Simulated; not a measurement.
# S4Tl3Ta, r2SCAN: a self-consistent calculation at fixed positions

Program: an electronic-structure code (development build), plane waves with its own PAW datasets. The cell matches entry 2310548 of the Crystallography Open Database, at 0.992 times its volume per atom.

## Input

Lengths are in Å, energies in eV and positions fractional. Keys for the starting density, mixing and convergence are left out.

```yaml
crystal:
  lattice:
    - [-3.825274, 3.825274, 3.825274]
    - [3.825274, -3.825274, 3.825274]
    - [3.825274, 3.825274, -3.825274]
  atoms:
    - { symbol: S, position: [0.36, 0.36, 0.36] }
    - { symbol: S, position: [0.64, 0.0, 0.0] }
    - { symbol: S, position: [0.0, 0.0, 0.64] }
    - { symbol: S, position: [0.0, 0.64, 0.0] }
    - { symbol: Tl, position: [0.0, 0.5, 0.5] }
    - { symbol: Tl, position: [0.5, 0.0, 0.5] }
    - { symbol: Tl, position: [0.5, 0.5, 0.0] }
    - { symbol: Ta, position: [0.0, 0.0, 0.0] }
kpoints:
  mp_grid: { grid: [4, 4, 4], shift: [0.5, 0.5, 0.5] }
magnetization:
  spin_polarized: false
scf:
  occupations: { method: fermi_dirac, width: 0.0642 }
  lower_state_search: "off"
hamiltonian:
  pseudopotentials: { kind: paw }
  xc: r2scan
basis:
  ecutwfc: 500
```

## Result

- Free energy: -47949.4027 eV per cell, -5993.6753 eV per atom (its zero depends on the PAW datasets)
- Energy extrapolated to zero smearing: -47949.4027 eV per cell
- Valence electrons: 76
- k-points at the start of the run: 6
- Spin: not polarised

Electrons near each atom are the smooth valence density's integral over a sphere (radii in Å: S 1.32, Tl 1.40, Ta 1.40). The spheres may overlap, only waves up to 11 Å⁻¹ are summed, and the values aren't ionic charges.

| Atom | Electrons |
|---|---|
| S 1 | 5.29 |
| S 2 | 5.29 |
| S 3 | 5.29 |
| S 4 | 5.29 |
| Tl 5 | 11.16 |
| Tl 6 | 11.16 |
| Tl 7 | 11.16 |
| Ta 8 | 11.12 |

Long-wave Fourier components of the smooth valence density, as its integral over the cell times exp(-iG·r), in electrons:

| h k l | d, Å | Re | Im |
|---|---|---|---|
| 0 0 1 | 5.410 | 3.18 | 0.00 |
| 0 1 0 | 5.410 | 3.18 | 0.00 |
| 0 1 -1 | 5.410 | 3.18 | 0.00 |
| 1 0 0 | 5.410 | 3.18 | 0.00 |
| 1 0 -1 | 5.410 | 3.18 | 0.00 |
| 1 -1 0 | 5.410 | 3.18 | 0.00 |
| 1 1 -1 | 3.825 | 24.5 | 0.00 |
| 1 -1 1 | 3.825 | 24.5 | 0.00 |
| 1 -1 -1 | 3.825 | 24.5 | 0.00 |
| 0 1 1 | 3.123 | -1.85 | 7.20 |
| 0 1 -2 | 3.123 | -1.85 | 7.20 |
| 0 2 -1 | 3.123 | -1.85 | -7.20 |
| 1 0 1 | 3.123 | -1.85 | 7.20 |
| 1 0 -2 | 3.123 | -1.85 | 7.20 |

This state isn't known to be the ground state.
